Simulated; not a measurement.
# KNbO3, r2SCAN +U with spin-orbit coupling: a self-consistent calculation at fixed positions

Program: an electronic-structure code (development build), plane waves with its own PAW datasets. The cell matches entry 4119149 of the Crystallography Open Database, at 1.004 times its volume per atom.

## Input

Lengths are in Å, energies in eV and positions fractional. Keys for the starting density, mixing and convergence are left out.

```yaml
crystal:
  lattice:
    - [4.054924, 0.0, 0.0]
    - [0.0, 3.99727, 0.0]
    - [-0.007109, 0.0, 4.025877]
  atoms:
    - { symbol: K, position: [0.9, 0.0, 0.8983] }
    - { symbol: Nb, position: [0.416, 0.5, 0.3803], spin: 1, spin_axis: [-0.00177, 0.0, 1.0] }
    - { symbol: O, position: [0.3733, 0.0, 0.393] }
    - { symbol: O, position: [0.3821, 0.5, 0.896] }
    - { symbol: O, position: [0.8769, 0.5, 0.397] }
kpoints:
  mp_grid: { grid: [5, 5, 5], shift: [0.0, 0.0, 0.0] }
magnetization:
  noncollinear: true
  spin_orbit: true
scf:
  occupations: { method: fermi_dirac }
hamiltonian:
  pseudopotentials: { kind: paw_fr }
  xc: r2scan
  hubbard:
    projectors: all-electron-ortho-atomic
    sites: [{ species: Nb, l: d, u_eff: 1.23 }]
basis:
  ecutwfc: 500
```

## Result

- Free energy: -7810.6581 eV per cell, -1562.1316 eV per atom (its zero depends on the PAW datasets)
- Energy extrapolated to zero smearing: -7810.6581 eV per cell
- Valence electrons: 40
- k-points at the start of the run: 65
- Spin: spinor wavefunctions, with every site's spin moment under 0.01 μB

Electrons near each atom are the smooth valence density's integral over a sphere (radii in Å: K 1.40, Nb 1.40, O 0.95). The spheres may overlap, only waves up to 11 Å⁻¹ are summed, and the values aren't ionic charges.

| Atom | Electrons |
|---|---|
| K 1 | 7.92 |
| Nb 2 | 11.86 |
| O 3 | 5.78 |
| O 4 | 5.78 |
| O 5 | 5.79 |

Eigenvalues of the Hubbard occupation matrices (spin and orbital together):

- Nb 2 4d: 0.27 0.27 0.28 0.28 0.28 0.28 0.34 0.34 0.35 0.35

Long-wave Fourier components of the smooth valence density, as the integral over the cell of the density times exp(-iG·r), in electrons:

| h k l | d, Å | Re | Im |
|---|---|---|---|
| 1 0 0 | 4.055 | -6.02 | -4.15 |
| 0 0 1 | 4.026 | -5.19 | -5.24 |
| 0 1 0 | 3.997 | -7.32 | 0.00 |
| 1 0 -1 | 2.860 | 6.50 | -1.89 |
| 1 0 1 | 2.854 | 2.26 | 6.23 |
| 1 1 0 | 2.847 | 6.29 | 2.66 |
| 1 -1 0 | 2.847 | 6.29 | 2.66 |
| 0 1 1 | 2.837 | 4.91 | 4.32 |
| 0 1 -1 | 2.837 | 4.91 | -4.32 |
| 1 1 -1 | 2.326 | 10.0 | 2.31 |
| 1 -1 -1 | 2.326 | 10.0 | 2.31 |
| 1 1 1 | 2.323 | 1.30 | 9.91 |
| 1 -1 1 | 2.323 | 1.30 | 9.91 |
| 2 0 0 | 2.027 | 3.05 | 15.5 |

This state isn't known to be the ground state.
